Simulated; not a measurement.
# Al2Ce6, PBE: a self-consistent calculation at fixed positions

Program: an electronic-structure code (development build), plane waves with its own PAW datasets. The cell matches entry 1540060 of the Crystallography Open Database, at 0.963 times its volume per atom.

## Input

Lengths are in Å, energies in eV and positions fractional. Keys for the starting density, mixing and convergence are left out.

```yaml
crystal:
  lattice:
    - [6.95466932, 0.0, 0.0]
    - [-3.47733466, 6.02292335, 0.0]
    - [0.0, 0.0, 5.38263559]
  atoms:
    - { symbol: Al, position: [0.3333, 0.6667, 0.25] }
    - { symbol: Al, position: [0.6666, 0.3333, 0.75] }
    - { symbol: Ce, position: [0.8238, 0.6476, 0.25] }
    - { symbol: Ce, position: [0.1762, 0.8238, 0.75] }
    - { symbol: Ce, position: [0.3524, 0.1762, 0.25] }
    - { symbol: Ce, position: [0.1762, 0.3524, 0.75] }
    - { symbol: Ce, position: [0.8238, 0.1762, 0.25] }
    - { symbol: Ce, position: [0.6476, 0.8238, 0.75] }
kpoints:
  mp_grid: { grid: [3, 3, 4], shift: [0.0, 0.0, 0.0] }
magnetization:
  spin_polarized: true
scf:
  occupations: { method: methfessel_paxton, width: 0.1211 }
hamiltonian:
  pseudopotentials: { kind: paw }
  xc: pbe
basis:
  ecutwfc: 420
```

## Result

- Free energy: -40529.4881 eV per cell, -5066.1860 eV per atom (its zero depends on the PAW datasets)
- Energy extrapolated to zero smearing: -40529.4900 eV per cell
- Valence electrons: 78
- k-points at the start of the run: 12
- Spin: collinear
- Total spin moment of the cell: about 6.2 μB

Electrons near each atom are the smooth valence density's integral over a sphere (radii in Å: Al 1.40, Ce 1.40). The spheres may overlap, only waves up to 11 Å⁻¹ are summed, and the values aren't ionic charges. The spin moments are the program's own, from other spheres that don't overlap.

| Atom | Electrons | Spin moment, μB |
|---|---|---|
| Al 1 | 1.96 | -0.02 |
| Al 2 | 1.96 | -0.02 |
| Ce 3 | 9.44 | 0.86 |
| Ce 4 | 9.44 | 0.86 |
| Ce 5 | 9.44 | 0.86 |
| Ce 6 | 9.44 | 0.86 |
| Ce 7 | 9.44 | 0.86 |
| Ce 8 | 9.44 | 0.86 |

Long-wave Fourier components of the smooth valence density, as its integral over the cell times exp(-iG·r), in electrons:

| h k l | d, Å | Re | Im |
|---|---|---|---|
| 0 1 0 | 6.023 | 3.29 | 0.00 |
| 1 0 0 | 6.023 | 3.29 | 0.00 |
| 1 -1 0 | 6.023 | 3.29 | 0.00 |
| 0 1 1 | 4.013 | -11.3 | 0.00 |
| 0 1 -1 | 4.013 | 11.3 | 0.00 |
| 1 0 1 | 4.013 | 11.3 | 0.00 |
| 1 0 -1 | 4.013 | -11.3 | 0.00 |
| 1 -1 1 | 4.013 | -11.3 | 0.00 |
| 1 -1 -1 | 4.013 | 11.3 | 0.00 |
| 1 1 0 | 3.477 | -9.16 | 0.00 |
| 1 -2 0 | 3.477 | -9.16 | 0.00 |
| 2 -1 0 | 3.477 | -9.16 | 0.00 |
| 0 2 0 | 3.011 | -13.9 | 0.00 |
| 2 0 0 | 3.011 | -13.9 | 0.00 |

This state isn't known to be the ground state. An open f shell has many self-consistent states, and a run often ends in a higher one.
